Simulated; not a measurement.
# TlSi2, PBEsol: a self-consistent calculation at fixed positions

Program: an electronic-structure code (development build), plane waves with its own PAW datasets. The cell is a crystal's, with a point defect. It was generated, and needn't be a real material.

## Input

Lengths are in Å, energies in eV and positions fractional. Keys for the starting density, mixing and convergence are left out.

```yaml
crystal:
  lattice:
    - [3.955904, 0.138442, 0.019475]
    - [-1.858057, 3.306687, -0.069082]
    - [0.020629, -0.072586, 4.157136]
  atoms:
    - { symbol: Tl, position: [0.943539, 0.939093, 0.002627] }
    - { symbol: Si, position: [0.301399, 0.572206, 0.470533] }
    - { symbol: Si, position: [0.679549, 0.312413, 0.499417] }
kpoints:
  mp_grid: { grid: [5, 5, 4], shift: [0.0, 0.5, 0.0] }
magnetization:
  spin_polarized: false
scf:
  occupations: { method: fermi_dirac }
  lower_state_search: "off"
hamiltonian:
  pseudopotentials: { kind: paw }
  xc: pbesol
basis:
  ecutwfc: 420
```

## Result

- Free energy: -12536.9148 eV per cell, -4178.9716 eV per atom (its zero depends on the PAW datasets)
- Energy extrapolated to zero smearing: -12536.8975 eV per cell
- Valence electrons: 21
- k-points at the start of the run: 51
- Spin: not polarised

Electrons near each atom are the smooth valence density's integral over a sphere (radii in Å: Tl 1.40, Si 1.40). The spheres may overlap, only waves up to 11 Å⁻¹ are summed, and the values aren't ionic charges.

| Atom | Electrons |
|---|---|
| Tl 1 | 11.38 |
| Si 2 | 3.69 |
| Si 3 | 3.70 |

Long-wave Fourier components of the smooth valence density, as its integral over the cell times exp(-iG·r), in electrons:

| h k l | d, Å | Re | Im |
|---|---|---|---|
| 0 0 1 | 4.155 | 5.01 | -0.53 |
| 1 0 0 | 3.517 | 6.38 | 2.71 |
| 0 1 0 | 3.368 | 5.32 | 2.19 |
| 1 -1 0 | 3.306 | 6.53 | 0.12 |
| 1 0 -1 | 2.695 | 6.35 | 2.17 |
| 1 0 1 | 2.674 | 6.10 | 2.06 |
| 0 1 -1 | 2.663 | 6.41 | 2.57 |
| 1 -1 1 | 2.622 | 6.51 | -0.40 |
| 0 1 1 | 2.572 | 6.21 | 2.48 |
| 1 -1 -1 | 2.553 | 6.04 | -0.23 |
| 0 0 2 | 2.078 | 4.38 | -0.07 |
| 1 1 0 | 2.014 | 2.84 | 2.57 |
| 2 -1 0 | 1.974 | 3.32 | 1.22 |
| 1 -2 0 | 1.895 | 2.93 | -1.22 |

This state isn't known to be the ground state.
